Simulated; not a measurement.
# Eu3Pt8, PBE +U: a self-consistent calculation at fixed positions

Program: an electronic-structure code (development build), plane waves with its own PAW datasets. The cell is a crystal's, with a point defect. It was generated, and needn't be a real material.

## Input

Lengths are in Å, energies in eV and positions fractional. Keys for the starting density, mixing and convergence are left out.

```yaml
crystal:
  lattice:
    - [-4.010695, 0.058631, 3.858791]
    - [4.142307, 0.064804, 3.990404]
    - [0.006173, 7.437365, 0.123435]
  atoms:
    - { symbol: Eu, position: [0.969744, 0.010427, 0.003966] }
    - { symbol: Eu, position: [0.542027, 0.478612, 0.456362] }
    - { symbol: Eu, position: [0.012294, 0.503482, 0.2562] }
    - { symbol: Pt, position: [0.066355, 0.223016, 0.606361] }
    - { symbol: Pt, position: [0.542585, 0.749977, 0.099302] }
    - { symbol: Pt, position: [0.290077, 0.556269, 0.896532] }
    - { symbol: Pt, position: [0.738163, 0.976028, 0.321437] }
    - { symbol: Pt, position: [0.197338, 0.986281, 0.404781] }
    - { symbol: Pt, position: [0.785463, 0.552681, 0.870959] }
    - { symbol: Pt, position: [0.091472, 0.797722, 0.689977] }
    - { symbol: Pt, position: [0.456933, 0.271519, 0.10873] }
kpoints:
  mp_grid: { grid: [3, 3, 3], shift: [0.5, 0.5, 0.5] }
magnetization:
  spin_polarized: false
scf:
  occupations: { method: gaussian, width: 0.2863 }
hamiltonian:
  pseudopotentials: { kind: paw }
  xc: pbe
  hubbard:
    projectors: all-electron-ortho-atomic
    sites: [{ species: Eu, l: f, u_eff: 3.63 }]
basis:
  ecutwfc: 420
```

## Result

- Free energy: -126461.5306 eV per cell, -11496.5028 eV per atom (its zero depends on the PAW datasets)
- Energy extrapolated to zero smearing: -126461.2825 eV per cell
- Valence electrons: 195
- k-points at the start of the run: 14
- Spin: not polarised

Electrons near each atom are the smooth valence density's integral over a sphere (radii in Å: Eu 1.40, Pt 1.40). The spheres may overlap, only waves up to 11 Å⁻¹ are summed, and the values aren't ionic charges.

| Atom | Electrons |
|---|---|
| Eu 1 | 14.83 |
| Eu 2 | 14.70 |
| Eu 3 | 14.77 |
| Pt 4 | 17.31 |
| Pt 5 | 17.42 |
| Pt 6 | 17.37 |
| Pt 7 | 17.16 |
| Pt 8 | 17.42 |
| Pt 9 | 17.08 |
| Pt 10 | 17.37 |
| Pt 11 | 17.04 |

Eigenvalues of the Hubbard occupation matrices (for one spin):

- Eu 1 4f: 0.01 0.02 0.03 0.09 1.00 1.00 1.00
- Eu 2 4f: 0.01 0.01 0.02 0.18 0.99 1.00 1.00
- Eu 3 4f: 0.01 0.01 0.02 0.16 0.99 1.00 1.00

Long-wave Fourier components of the smooth valence density, as its integral over the cell times exp(-iG·r), in electrons:

| h k l | d, Å | Re | Im |
|---|---|---|---|
| 0 0 1 | 7.434 | 10.9 | -16.2 |
| 0 1 0 | 5.746 | -7.19 | 11.3 |
| 1 0 0 | 5.561 | 14.8 | -8.55 |
| 0 1 1 | 4.601 | -26.1 | -3.51 |
| 1 0 1 | 4.501 | -2.67 | 35.0 |
| 0 1 -1 | 4.494 | -8.96 | 28.7 |
| 1 0 -1 | 4.406 | -30.5 | -14.3 |
| 1 -1 0 | 4.075 | 27.8 | -1.73 |
| 1 1 0 | 3.921 | 16.0 | -2.40 |
| 0 0 2 | 3.717 | 9.22 | 7.33 |
| 1 -1 -1 | 3.575 | -9.26 | 8.28 |
| 1 -1 1 | 3.572 | 10.6 | 11.4 |
| 1 1 1 | 3.516 | 1.52 | 30.5 |
| 1 1 -1 | 3.423 | -13.4 | -2.60 |

This state isn't known to be the ground state.
